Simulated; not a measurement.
# Rb2Si, a composed functional: a self-consistent calculation at fixed positions

Program: an electronic-structure code (development build), plane waves with its own PAW datasets. The cell is a known structure type with other elements put in, at an estimated volume. It was generated, and needn't be a real material.

## Input

Lengths are in Å, energies in eV and positions fractional. Keys for the starting density, mixing and convergence are left out.

```yaml
crystal:
  lattice:
    - [4.161165, 0.0, 0.0]
    - [-2.080583, 3.603682, 0.0]
    - [0.0, 0.0, 6.782558]
  atoms:
    - { symbol: Rb, position: [0.33333, 0.66667, 0.261] }
    - { symbol: Rb, position: [0.66667, 0.33333, 0.796] }
    - { symbol: Si, position: [0.0, 0.0, 0.028] }
kpoints:
  mp_grid: { grid: [5, 5, 3], shift: [0.0, 0.0, 0.5] }
magnetization:
  spin_polarized: false
scf:
  occupations: { method: fermi_dirac, width: 0.0157 }
  lower_state_search: "off"
hamiltonian:
  pseudopotentials: { kind: paw }
  xc: { exchange: rpbe, correlation: pbe }
basis:
  ecutwfc: 420
```

## Result

- Free energy: -7182.5843 eV per cell, -2394.1948 eV per atom (its zero depends on the PAW datasets)
- Energy extrapolated to zero smearing: -7182.5831 eV per cell
- Valence electrons: 22
- k-points at the start of the run: 12
- Spin: not polarised

Electrons near each atom are the smooth valence density's integral over a sphere (radii in Å: Rb 1.40, Si 1.40). The spheres may overlap, only waves up to 11 Å⁻¹ are summed, and the values aren't ionic charges.

| Atom | Electrons |
|---|---|
| Rb 1 | 7.61 |
| Rb 2 | 7.61 |
| Si 3 | 3.19 |

Long-wave Fourier components of the smooth valence density, as its integral over the cell times exp(-iG·r), in electrons:

| h k l | d, Å | Re | Im |
|---|---|---|---|
| 0 0 1 | 6.783 | 4.98 | -0.89 |
| 0 1 0 | 3.604 | -3.33 | 0.00 |
| 1 -1 0 | 3.604 | -3.33 | 0.00 |
| 1 0 0 | 3.604 | -3.33 | 0.00 |
| 0 0 2 | 3.391 | -7.53 | 2.83 |
| 0 1 1 | 3.182 | 8.39 | -1.51 |
| 0 1 -1 | 3.182 | -6.79 | -1.23 |
| 1 -1 1 | 3.182 | 8.39 | -1.51 |
| 1 -1 -1 | 3.182 | -6.79 | -1.23 |
| 1 0 1 | 3.182 | -6.79 | 1.23 |
| 1 0 -1 | 3.182 | 8.39 | 1.51 |
| 0 1 2 | 2.470 | 4.12 | -1.54 |
| 0 1 -2 | 2.470 | 2.25 | 0.84 |
| 1 0 2 | 2.470 | 2.25 | -0.84 |

This state isn't known to be the ground state.
